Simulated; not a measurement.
# NiHf, PBE0: a self-consistent calculation at fixed positions

Program: an electronic-structure code (development build), plane waves with its own PAW datasets. The cell is a known structure type with other elements put in, then strained and with its atoms displaced. It was generated, and needn't be a real material.

## Input

Lengths are in Å, energies in eV and positions fractional. Keys for the starting density, mixing and convergence are left out.

```yaml
crystal:
  lattice:
    - [3.173909, -0.00145, -0.008721]
    - [-0.00145, 3.101778, 0.023907]
    - [-0.008721, 0.023907, 3.219024]
  atoms:
    - { symbol: Ni, position: [0.601398, 0.495208, 0.523721] }
    - { symbol: Hf, position: [0.993223, 0.007831, 0.972444] }
kpoints:
  mp_grid: { grid: [4, 4, 4], shift: [0, 0, 0] }
magnetization:
  spin_polarized: false
scf:
  occupations: { method: fermi_dirac }
hamiltonian:
  pseudopotentials: { kind: paw }
  xc: pbe0
basis:
  ecutwfc: 420
```

## Result

The hybrid ran on the mesh above. Its free energy and density were then corrected to a 6×6×6 mesh, by adding the change that a PBE run showed between the two meshes.

- Free energy: -21557.4321 eV per cell, -10778.7160 eV per atom (its zero depends on the PAW datasets)
- Valence electrons: 44
- k-points at the start of the run: 36
- Spin: not polarised

Electrons near each atom are the smooth valence density's integral over a sphere (radii in Å: Ni 1.38, Hf 1.40). The spheres may overlap, only waves up to 11 Å⁻¹ are summed, and the values aren't ionic charges.

| Atom | Electrons |
|---|---|
| Ni 1 | 18.07 |
| Hf 2 | 24.08 |

Long-wave Fourier components of the smooth valence density, as its integral over the cell times exp(-iG·r), in electrons:

| h k l | d, Å | Re | Im |
|---|---|---|---|
| 0 0 1 | 3.219 | 3.86 | 5.26 |
| 1 0 0 | 3.174 | 6.65 | 9.21 |
| 0 1 0 | 3.102 | 3.77 | -1.30 |
| 1 0 -1 | 2.266 | 23.9 | -7.22 |
| 1 0 1 | 2.254 | 21.5 | -5.22 |
| 0 1 1 | 2.251 | 25.1 | 0.33 |
| 1 -1 0 | 2.219 | 22.4 | -5.82 |
| 1 1 0 | 2.217 | 22.9 | -6.59 |
| 0 1 -1 | 2.217 | 24.4 | -0.94 |
| 1 -1 -1 | 1.840 | 2.53 | 3.89 |
| 1 1 1 | 1.832 | 3.77 | 8.40 |
| 1 1 -1 | 1.820 | 2.05 | 2.29 |
| 1 -1 1 | 1.815 | 3.88 | 9.75 |
| 0 0 2 | 1.609 | 16.5 | 0.50 |

This state isn't known to be the ground state.
